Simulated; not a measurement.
# Ba2Zn2SeSO2, PBE: a self-consistent calculation at fixed positions

Program: an electronic-structure code (development build), plane waves with its own PAW datasets. The cell is a crystal's, with a point defect. It was generated, and needn't be a real material.

## Input

Lengths are in Å, energies in eV and positions fractional. Keys for the starting density, mixing and convergence are left out.

```yaml
crystal:
  lattice:
    - [4.129624, 0.029808, -0.001256]
    - [2.016457, -6.567395, -0.173877]
    - [0.00194, -0.164905, -6.294047]
  atoms:
    - { symbol: Ba, position: [0.370287, 0.218938, 0.761612] }
    - { symbol: Ba, position: [0.607083, 0.79314, 0.272064] }
    - { symbol: Zn, position: [0.095047, 0.807231, 0.727235] }
    - { symbol: Zn, position: [0.904386, 0.201013, 0.246725] }
    - { symbol: Se, position: [0.691981, 0.614622, 0.752166] }
    - { symbol: S, position: [0.313348, 0.413178, 0.247261] }
    - { symbol: O, position: [0.999747, 0.05939, 0.98071] }
    - { symbol: O, position: [0.989241, 0.035626, 0.513941] }
kpoints:
  mp_grid: { grid: [5, 3, 3], shift: [0.0, 0.0, 0.0] }
magnetization:
  spin_polarized: false
scf:
  occupations: { method: fermi_dirac, width: 0.0148 }
  lower_state_search: "off"
hamiltonian:
  pseudopotentials: { kind: paw }
  xc: pbe
basis:
  ecutwfc: 420
```

## Result

- Free energy: -26051.7151 eV per cell, -3256.4644 eV per atom (its zero depends on the PAW datasets)
- Energy extrapolated to zero smearing: -26051.7151 eV per cell
- Valence electrons: 78
- k-points at the start of the run: 23
- Spin: not polarised

Electrons near each atom are the smooth valence density's integral over a sphere (radii in Å: Ba 1.40, Zn 1.40, Se 1.40, S 1.32, O 0.95). The spheres may overlap, only waves up to 11 Å⁻¹ are summed, and the values aren't ionic charges.

| Atom | Electrons |
|---|---|
| Ba 1 | 7.39 |
| Ba 2 | 7.32 |
| Zn 3 | 11.42 |
| Zn 4 | 11.53 |
| Se 5 | 15.13 |
| S 6 | 5.31 |
| O 7 | 5.59 |
| O 8 | 5.63 |

Long-wave Fourier components of the smooth valence density, as its integral over the cell times exp(-iG·r), in electrons:

| h k l | d, Å | Re | Im |
|---|---|---|---|
| 0 1 0 | 6.575 | 6.16 | 3.20 |
| 0 0 1 | 6.287 | -1.52 | 10.7 |
| 0 1 1 | 4.668 | -19.1 | -8.71 |
| 0 1 -1 | 4.429 | 17.0 | 1.81 |
| 1 0 0 | 3.956 | 12.5 | 8.13 |
| 1 1 0 | 3.923 | 11.8 | -11.4 |
| 1 0 -1 | 3.371 | -2.28 | 1.63 |
| 1 1 1 | 3.354 | -1.68 | -4.12 |
| 1 0 1 | 3.327 | 0.83 | -1.62 |
| 1 1 -1 | 3.304 | -0.34 | 1.21 |
| 0 2 0 | 3.288 | -10.2 | -12.8 |
| 0 0 2 | 3.144 | -28.9 | -0.73 |
| 1 -1 0 | 3.028 | 19.6 | -0.30 |
| 1 2 0 | 2.984 | 16.2 | -1.41 |

This state isn't known to be the ground state.
